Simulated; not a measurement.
# Al3Ho3Ge2Ni, r2SCAN: a self-consistent calculation at fixed positions

Program: an electronic-structure code (development build), plane waves with its own PAW datasets. The cell is a known structure type with other elements put in, at an estimated volume. It was generated, and needn't be a real material.

## Input

Lengths are in Å, energies in eV and positions fractional. Keys for the starting density, mixing and convergence are left out.

```yaml
crystal:
  lattice:
    - [3.438604, 5.955836, 0.0]
    - [-3.438604, 5.955836, 0.0]
    - [0.0, 0.0, 4.114091]
  atoms:
    - { symbol: Al, position: [0.2268, 0.7732, 0.5] }
    - { symbol: Al, position: [0.7732, 0.0, 0.5] }
    - { symbol: Al, position: [0.0, 0.2268, 0.5] }
    - { symbol: Ho, position: [0.5963, 0.4037, 0.0] }
    - { symbol: Ho, position: [0.4037, 0.0, 0.0] }
    - { symbol: Ho, position: [0.0, 0.5963, 0.0] }
    - { symbol: Ge, position: [0.33333, 0.33334, 0.5] }
    - { symbol: Ge, position: [0.66667, 0.66666, 0.5] }
    - { symbol: Ni, position: [0.0, 0.0, 0.0] }
kpoints:
  mp_grid: { grid: [3, 3, 5], shift: [0.0, 0.0, 0.0] }
magnetization:
  spin_polarized: false
scf:
  occupations: { method: fermi_dirac }
  lower_state_search: standard
hamiltonian:
  pseudopotentials: { kind: paw }
  xc: r2scan
basis:
  ecutwfc: 500
```

## Result

- Free energy: -50062.8868 eV per cell, -5562.5430 eV per atom (its zero depends on the PAW datasets)
- Energy extrapolated to zero smearing: -50062.3070 eV per cell
- Valence electrons: 118
- k-points at the start of the run: 9
- Spin: not polarised

Electrons near each atom are the smooth valence density's integral over a sphere (radii in Å: Al 1.40, Ho 1.40, Ge 1.40, Ni 1.38). The spheres may overlap, only waves up to 11 Å⁻¹ are summed, and the values aren't ionic charges.

| Atom | Electrons |
|---|---|
| Al 1 | 2.22 |
| Al 2 | 2.22 |
| Al 3 | 2.22 |
| Ho 4 | 18.99 |
| Ho 5 | 18.99 |
| Ho 6 | 18.99 |
| Ge 7 | 13.16 |
| Ge 8 | 13.16 |
| Ni 9 | 17.83 |

Long-wave Fourier components of the smooth valence density, as its integral over the cell times exp(-iG·r), in electrons:

| h k l | d, Å | Re | Im |
|---|---|---|---|
| 1 1 0 | 5.956 | -5.08 | 0.00 |
| 0 1 0 | 5.956 | -5.08 | 0.00 |
| 1 0 0 | 5.956 | -5.08 | 0.00 |
| 0 0 1 | 4.114 | 37.7 | 0.00 |
| 1 2 0 | 3.439 | 16.0 | -29.2 |
| 2 1 0 | 3.439 | 16.0 | 29.2 |
| 1 -1 0 | 3.439 | 16.0 | -29.2 |
| 0 1 1 | 3.385 | 14.4 | 0.00 |
| 0 1 -1 | 3.385 | 14.4 | 0.00 |
| 1 0 1 | 3.385 | 14.4 | 0.00 |
| 1 0 -1 | 3.385 | 14.4 | 0.00 |
| 1 1 1 | 3.385 | 14.4 | 0.00 |
| 1 1 -1 | 3.385 | 14.4 | 0.00 |
| 2 2 0 | 2.978 | 26.3 | 0.00 |

This state isn't known to be the ground state.
